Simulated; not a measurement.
# Ga2Na2P4K4, a composed functional: a self-consistent calculation at fixed positions

Program: an electronic-structure code (development build), plane waves with its own PAW datasets. The cell is disordered. It was generated, and needn't be a real material.

## Input

Lengths are in Å, energies in eV and positions fractional. Keys for the starting density, mixing and convergence are left out.

```yaml
crystal:
  lattice:
    - [7.130993, 0.402704, -1.489931]
    - [-1.404888, 6.57521, -1.132531]
    - [4.385027, 1.412318, 5.861248]
  atoms:
    - { symbol: Ga, position: [0.030789, 0.704533, 0.830426] }
    - { symbol: Ga, position: [0.494564, 0.995173, 0.738136] }
    - { symbol: Na, position: [0.093921, 0.127365, 0.880524] }
    - { symbol: Na, position: [0.400695, 0.436581, 0.570382] }
    - { symbol: P, position: [0.852126, 0.411091, 0.258268] }
    - { symbol: P, position: [0.68686, 0.200244, 0.082883] }
    - { symbol: P, position: [0.185527, 0.756728, 0.464909] }
    - { symbol: P, position: [0.716806, 0.782745, 0.805371] }
    - { symbol: K, position: [0.288173, 0.610932, 0.045926] }
    - { symbol: K, position: [0.668382, 0.798509, 0.243521] }
    - { symbol: K, position: [0.815388, 0.359222, 0.673054] }
    - { symbol: K, position: [0.2279, 0.139531, 0.26599] }
kpoints:
  mp_grid: { grid: [3, 3, 3], shift: [0.0, 0.5, 0.5] }
magnetization:
  spin_polarized: false
scf:
  occupations: { method: fermi_dirac }
  lower_state_search: "off"
hamiltonian:
  pseudopotentials: { kind: paw }
  xc: { exchange: r2scan, correlation: pbesol }
basis:
  ecutwfc: 500
```

## Result

- Free energy: -19800.7566 eV per cell, -1650.0631 eV per atom (its zero depends on the PAW datasets)
- Energy extrapolated to zero smearing: -19800.6290 eV per cell
- Valence electrons: 100
- k-points at the start of the run: 14
- Spin: not polarised

Electrons near each atom are the smooth valence density's integral over a sphere (radii in Å: Ga 1.40, Na 1.40, P 1.39, K 1.40). The spheres may overlap, only waves up to 11 Å⁻¹ are summed, and the values aren't ionic charges.

| Atom | Electrons |
|---|---|
| Ga 1 | 11.91 |
| Ga 2 | 11.73 |
| Na 3 | 8.27 |
| Na 4 | 8.19 |
| P 5 | 4.25 |
| P 6 | 4.28 |
| P 7 | 4.29 |
| P 8 | 4.35 |
| K 9 | 7.93 |
| K 10 | 7.90 |
| K 11 | 7.93 |
| K 12 | 7.88 |

Long-wave Fourier components of the smooth valence density, as its integral over the cell times exp(-iG·r), in electrons:

| h k l | d, Å | Re | Im |
|---|---|---|---|
| 0 1 0 | 6.772 | 1.90 | 5.46 |
| 0 0 1 | 6.747 | 7.59 | 17.2 |
| 1 0 0 | 6.576 | 0.12 | -5.75 |
| 1 0 1 | 6.186 | 9.54 | 2.05 |
| 1 -1 0 | 4.956 | -7.43 | -2.68 |
| 1 -1 1 | 4.839 | 6.89 | -9.76 |
| 0 1 -1 | 4.835 | 9.13 | 2.76 |
| 0 1 1 | 4.726 | 2.57 | 9.36 |
| 1 1 0 | 4.511 | -6.91 | 0.86 |
| 1 1 1 | 4.337 | -8.41 | 0.28 |
| 1 0 -1 | 3.951 | 10.8 | -4.86 |
| 1 0 2 | 3.700 | 6.90 | 6.77 |
| 2 0 1 | 3.614 | -2.80 | 14.4 |
| 1 -1 -1 | 3.479 | -9.87 | 15.8 |

This state isn't known to be the ground state.
